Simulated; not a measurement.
# Si4Er4Co2, PBEsol +U: a self-consistent calculation at fixed positions

Program: an electronic-structure code (development build), plane waves with its own PAW datasets. The cell is a known structure type with other elements put in, then strained and with its atoms displaced. It was generated, and needn't be a real material.

## Input

Lengths are in Å, energies in eV and positions fractional. Keys for the starting density, mixing and convergence are left out.

```yaml
crystal:
  lattice:
    - [-0.008868, 4.144822, 0.006574]
    - [5.258015, -2.083662, 0.013066]
    - [-0.409466, 2.059313, -8.637199]
  atoms:
    - { symbol: Si, position: [0.356453, 0.260234, 0.564513] }
    - { symbol: Si, position: [0.659828, 0.738366, 0.432947] }
    - { symbol: Er, position: [0.173641, 0.272428, 0.90411] }
    - { symbol: Er, position: [0.81595, 0.728202, 0.104026] }
    - { symbol: Er, position: [0.997436, 0.672273, 0.673965] }
    - { symbol: Er, position: [0.001128, 0.329132, 0.332876] }
    - { symbol: Co, position: [0.274235, 0.923664, 0.376668] }
    - { symbol: Co, position: [0.723331, 0.07792, 0.625882] }
    - { symbol: Si, position: [0.493895, 0.866228, 0.87295] }
    - { symbol: Si, position: [0.510967, 0.138062, 0.126538] }
kpoints:
  mp_grid: { grid: [5, 4, 2], shift: [0.5, 0.5, 0.5] }
magnetization:
  spin_polarized: false
scf:
  occupations: { method: fermi_dirac, width: 0.1451 }
hamiltonian:
  pseudopotentials: { kind: paw }
  xc: pbesol
  hubbard:
    projectors: all-electron-ortho-atomic
    sites: [{ species: Co, l: d, u_eff: 2.85 }]
basis:
  ecutwfc: 420
```

## Result

- Free energy: -60565.6531 eV per cell, -6056.5653 eV per atom (its zero depends on the PAW datasets)
- Energy extrapolated to zero smearing: -60563.8555 eV per cell
- Valence electrons: 138
- k-points at the start of the run: 20
- Spin: not polarised

Electrons near each atom are the smooth valence density's integral over a sphere (radii in Å: Si 1.40, Er 1.40, Co 1.39). The spheres may overlap, only waves up to 11 Å⁻¹ are summed, and the values aren't ionic charges.

| Atom | Electrons |
|---|---|
| Si 1 | 3.51 |
| Si 2 | 3.50 |
| Er 3 | 20.06 |
| Er 4 | 20.06 |
| Er 5 | 20.09 |
| Er 6 | 20.10 |
| Co 7 | 16.94 |
| Co 8 | 16.93 |
| Si 9 | 3.44 |
| Si 10 | 3.44 |

Eigenvalues of the Hubbard occupation matrices (for one spin):

- Co 7 3d: 0.74 0.79 0.82 0.83 0.85
- Co 8 3d: 0.74 0.80 0.81 0.82 0.85

Long-wave Fourier components of the smooth valence density, as its integral over the cell times exp(-iG·r), in electrons:

| h k l | d, Å | Re | Im |
|---|---|---|---|
| 0 0 1 | 8.639 | -11.0 | -0.29 |
| 0 1 0 | 5.247 | 7.50 | -0.10 |
| 0 1 -1 | 4.588 | -14.2 | -0.13 |
| 0 1 1 | 4.388 | -9.74 | 0.19 |
| 0 0 2 | 4.320 | -5.19 | 0.32 |
| 1 -1 1 | 3.780 | 35.1 | -0.23 |
| 1 0 0 | 3.774 | 37.2 | 0.76 |
| 1 -1 0 | 3.756 | -4.08 | 0.43 |
| 1 0 1 | 3.740 | -2.74 | 0.38 |
| 0 1 -2 | 3.420 | -29.1 | -2.04 |
| 0 1 2 | 3.256 | 41.4 | -2.69 |
| 1 0 -1 | 3.232 | 0.08 | -0.34 |
| 1 -1 2 | 3.230 | -3.67 | 0.56 |
| 1 -1 -1 | 3.184 | 36.8 | 2.02 |

This state isn't known to be the ground state.
